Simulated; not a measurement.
# Na2Sb2O6, r2SCAN: a self-consistent calculation at fixed positions

Program: an electronic-structure code (development build), plane waves with its own PAW datasets. The cell matches entry 9005220 of the Crystallography Open Database, at 0.999 times its volume per atom.

## Input

Lengths are in Å, energies in eV and positions fractional. Keys for the starting density, mixing and convergence are left out.

```yaml
crystal:
  lattice:
    - [2.649419, 4.588927, 0.0]
    - [-2.649419, 4.588927, 0.0]
    - [0.0, -3.059281, 5.308504]
  atoms:
    - { symbol: Na, position: [0.6391, 0.6391, 0.9173] }
    - { symbol: Na, position: [0.3609, 0.3609, 0.0827] }
    - { symbol: Sb, position: [0.83904, 0.83904, 0.51712] }
    - { symbol: Sb, position: [0.16096, 0.16096, 0.48288] }
    - { symbol: O, position: [0.8099, 0.0413, 0.2914] }
    - { symbol: O, position: [0.4402, 0.8099, 0.2914] }
    - { symbol: O, position: [0.0413, 0.4402, 0.2914] }
    - { symbol: O, position: [0.1901, 0.9587, 0.7086] }
    - { symbol: O, position: [0.5598, 0.1901, 0.7086] }
    - { symbol: O, position: [0.9587, 0.5598, 0.7086] }
kpoints:
  mp_grid: { grid: [4, 4, 4], shift: [0.0, 0.0, 0.5] }
magnetization:
  spin_polarized: false
scf:
  occupations: { method: fermi_dirac }
  lower_state_search: "off"
hamiltonian:
  pseudopotentials: { kind: paw }
  xc: r2scan
basis:
  ecutwfc: 500
```

## Result

- Free energy: -19389.2384 eV per cell, -1938.9238 eV per atom (its zero depends on the PAW datasets)
- Energy extrapolated to zero smearing: -19389.2384 eV per cell
- Valence electrons: 84
- k-points at the start of the run: 12
- Spin: not polarised

Electrons near each atom are the smooth valence density's integral over a sphere (radii in Å: Na 1.40, Sb 1.40, O 0.95). The spheres may overlap, only waves up to 11 Å⁻¹ are summed, and the values aren't ionic charges.

| Atom | Electrons |
|---|---|
| Na 1 | 8.38 |
| Na 2 | 8.38 |
| Sb 3 | 13.96 |
| Sb 4 | 13.96 |
| O 5 | 5.80 |
| O 6 | 5.80 |
| O 7 | 5.80 |
| O 8 | 5.80 |
| O 9 | 5.80 |
| O 10 | 5.80 |

Long-wave Fourier components of the smooth valence density, as its integral over the cell times exp(-iG·r), in electrons:

| h k l | d, Å | Re | Im |
|---|---|---|---|
| 0 0 1 | 5.309 | -18.7 | 0.00 |
| 0 1 0 | 4.410 | 6.29 | 0.00 |
| 1 0 0 | 4.410 | 6.29 | 0.00 |
| 1 1 -1 | 4.410 | 6.29 | 0.00 |
| 1 0 -1 | 3.976 | -15.8 | 0.00 |
| 0 1 -1 | 3.976 | -15.8 | 0.00 |
| 1 1 0 | 3.976 | -15.8 | 0.00 |
| 0 1 1 | 3.007 | -21.5 | 0.00 |
| 1 0 1 | 3.007 | -21.5 | 0.00 |
| 1 1 -2 | 3.007 | -21.5 | 0.00 |
| 0 0 2 | 2.654 | 0.30 | 0.00 |
| 1 -1 0 | 2.649 | 16.9 | 0.00 |
| 2 1 -1 | 2.649 | 16.9 | 0.00 |
| 1 2 -1 | 2.649 | 16.9 | 0.00 |

This state isn't known to be the ground state.
